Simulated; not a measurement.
# In2Li4Au2, PBE: a self-consistent calculation at fixed positions

Program: an electronic-structure code (development build), plane waves with its own PAW datasets. The cell is strained, with displaced atoms. It was generated, and needn't be a real material.

## Input

Lengths are in Å, energies in eV and positions fractional. Keys for the starting density, mixing and convergence are left out.

```yaml
crystal:
  lattice:
    - [-3.020004, 6.446019, 3.144834]
    - [3.271114, 0.046258, 3.303427]
    - [3.243933, 3.298254, 0.073439]
  atoms:
    - { symbol: In, position: [0.004394, 0.012953, 0.974538] }
    - { symbol: In, position: [0.497783, 0.490155, 0.025062] }
    - { symbol: Li, position: [0.128431, 0.406413, 0.25866] }
    - { symbol: Li, position: [0.629105, 0.831591, 0.287316] }
    - { symbol: Au, position: [0.378492, 0.156059, 0.763768] }
    - { symbol: Au, position: [0.878571, 0.623939, 0.708854] }
    - { symbol: Li, position: [0.250168, 0.72107, 0.516091] }
    - { symbol: Li, position: [0.70511, 0.264341, 0.488089] }
kpoints:
  mp_grid: { grid: [3, 5, 5], shift: [0.5, 0.0, 0.0] }
magnetization:
  spin_polarized: false
scf:
  occupations: { method: fermi_dirac }
  lower_state_search: "off"
hamiltonian:
  pseudopotentials: { kind: paw }
  xc: pbe
basis:
  ecutwfc: 420
```

## Result

- Free energy: -38316.4284 eV per cell, -4789.5536 eV per atom (its zero depends on the PAW datasets)
- Energy extrapolated to zero smearing: -38316.3916 eV per cell
- Valence electrons: 76
- k-points at the start of the run: 38
- Spin: not polarised

Electrons near each atom are the smooth valence density's integral over a sphere (radii in Å: In 1.40, Li 1.40, Au 1.40). The spheres may overlap, only waves up to 11 Å⁻¹ are summed, and the values aren't ionic charges.

| Atom | Electrons |
|---|---|
| In 1 | 11.58 |
| In 2 | 11.61 |
| Li 3 | 2.78 |
| Li 4 | 2.78 |
| Au 5 | 17.96 |
| Au 6 | 17.89 |
| Li 7 | 2.83 |
| Li 8 | 2.93 |

Long-wave Fourier components of the smooth valence density, as its integral over the cell times exp(-iG·r), in electrons:

| h k l | d, Å | Re | Im |
|---|---|---|---|
| 1 0 0 | 7.244 | -0.74 | -0.59 |
| 0 1 1 | 3.941 | 6.12 | -3.47 |
| 0 1 0 | 3.931 | -3.58 | -2.49 |
| 1 0 1 | 3.927 | -2.02 | -1.32 |
| 1 1 1 | 3.817 | 13.6 | -23.8 |
| 1 -1 0 | 3.744 | 16.1 | -23.7 |
| 0 0 1 | 3.701 | 10.4 | 22.9 |
| 2 0 0 | 3.622 | 14.7 | 21.6 |
| 2 0 1 | 3.248 | -8.87 | 0.50 |
| 1 1 0 | 3.224 | -8.51 | 3.30 |
| 1 -1 -1 | 3.191 | -7.90 | 0.45 |
| 2 1 1 | 3.001 | 5.88 | 4.79 |
| 2 -1 0 | 2.935 | -0.68 | -0.27 |
| 1 0 -1 | 2.896 | -2.61 | -5.19 |

This state isn't known to be the ground state.
